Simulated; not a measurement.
# Ta2Ce3N6, a composed functional: a self-consistent calculation at fixed positions

Program: an electronic-structure code (development build), plane waves with its own PAW datasets. The cell is a known structure type with other elements put in, then strained and with its atoms displaced. It was generated, and needn't be a real material.

## Input

Lengths are in Å, energies in eV and positions fractional. Keys for the starting density, mixing and convergence are left out.

```yaml
crystal:
  lattice:
    - [0.025732, 3.954397, 0.044686]
    - [4.143464, 0.025732, -0.042221]
    - [2.19074, 1.877725, -10.26212]
  atoms:
    - { symbol: Ta, position: [0.39466, 0.418196, 0.202319] }
    - { symbol: Ta, position: [0.591042, 0.607527, 0.794843] }
    - { symbol: Ce, position: [0.979749, 0.994161, 0.99957] }
    - { symbol: Ce, position: [0.823604, 0.826699, 0.357627] }
    - { symbol: Ce, position: [0.17572, 0.20706, 0.624304] }
    - { symbol: "N", position: [0.345071, 0.298708, 0.391709] }
    - { symbol: "N", position: [0.692211, 0.688715, 0.60644] }
    - { symbol: "N", position: [0.911944, 0.405636, 0.177693] }
    - { symbol: "N", position: [0.422395, 0.897508, 0.177457] }
    - { symbol: "N", position: [0.070947, 0.605386, 0.830323] }
    - { symbol: "N", position: [0.577198, 0.070111, 0.847303] }
kpoints:
  mp_grid: { grid: [5, 5, 2], shift: [0.0, 0.0, 0.5] }
magnetization:
  spin_polarized: false
scf:
  occupations: { method: fermi_dirac }
  lower_state_search: "off"
hamiltonian:
  pseudopotentials: { kind: paw }
  xc: { exchange: slater, correlation: vwn5 }
total_charge: -1
basis:
  ecutwfc: 420
```

## Result

- Free energy: -40806.0373 eV per cell, -3709.6398 eV per atom (its zero depends on the PAW datasets)
- Energy extrapolated to zero smearing: -40805.7134 eV per cell
- Valence electrons: 93
- k-points at the start of the run: 25
- Spin: not polarised

Electrons near each atom are the smooth valence density's integral over a sphere (radii in Å: Ta 1.40, Ce 1.40, N 1.02). The spheres may overlap, only waves up to 11 Å⁻¹ are summed, and the values aren't ionic charges.

| Atom | Electrons |
|---|---|
| Ta 1 | 12.17 |
| Ta 2 | 11.97 |
| Ce 3 | 9.40 |
| Ce 4 | 9.40 |
| Ce 5 | 9.39 |
| N 6 | 4.85 |
| N 7 | 4.84 |
| N 8 | 5.01 |
| N 9 | 4.96 |
| N 10 | 4.97 |
| N 11 | 4.88 |

Long-wave Fourier components of the smooth valence density, as its integral over the cell times exp(-iG·r), in electrons:

| h k l | d, Å | Re | Im |
|---|---|---|---|
| 0 0 1 | 10.260 | 5.13 | -1.30 |
| 0 0 2 | 5.130 | -17.5 | 0.51 |
| 0 1 1 | 4.077 | -3.17 | 1.45 |
| 0 1 0 | 4.044 | -4.88 | 1.71 |
| 1 0 0 | 3.898 | -5.08 | 1.05 |
| 1 0 1 | 3.866 | -3.61 | 1.33 |
| 0 1 2 | 3.576 | 7.27 | 0.12 |
| 0 1 -1 | 3.511 | 7.31 | 1.76 |
| 1 0 -1 | 3.457 | 5.97 | 0.57 |
| 0 0 3 | 3.420 | -8.52 | 3.70 |
| 1 0 2 | 3.390 | 5.56 | -0.75 |
| 0 1 3 | 2.946 | 18.3 | -0.28 |
| 0 1 -2 | 2.886 | 18.3 | -4.39 |
| 1 0 -2 | 2.880 | 17.0 | 1.12 |

This state isn't known to be the ground state.
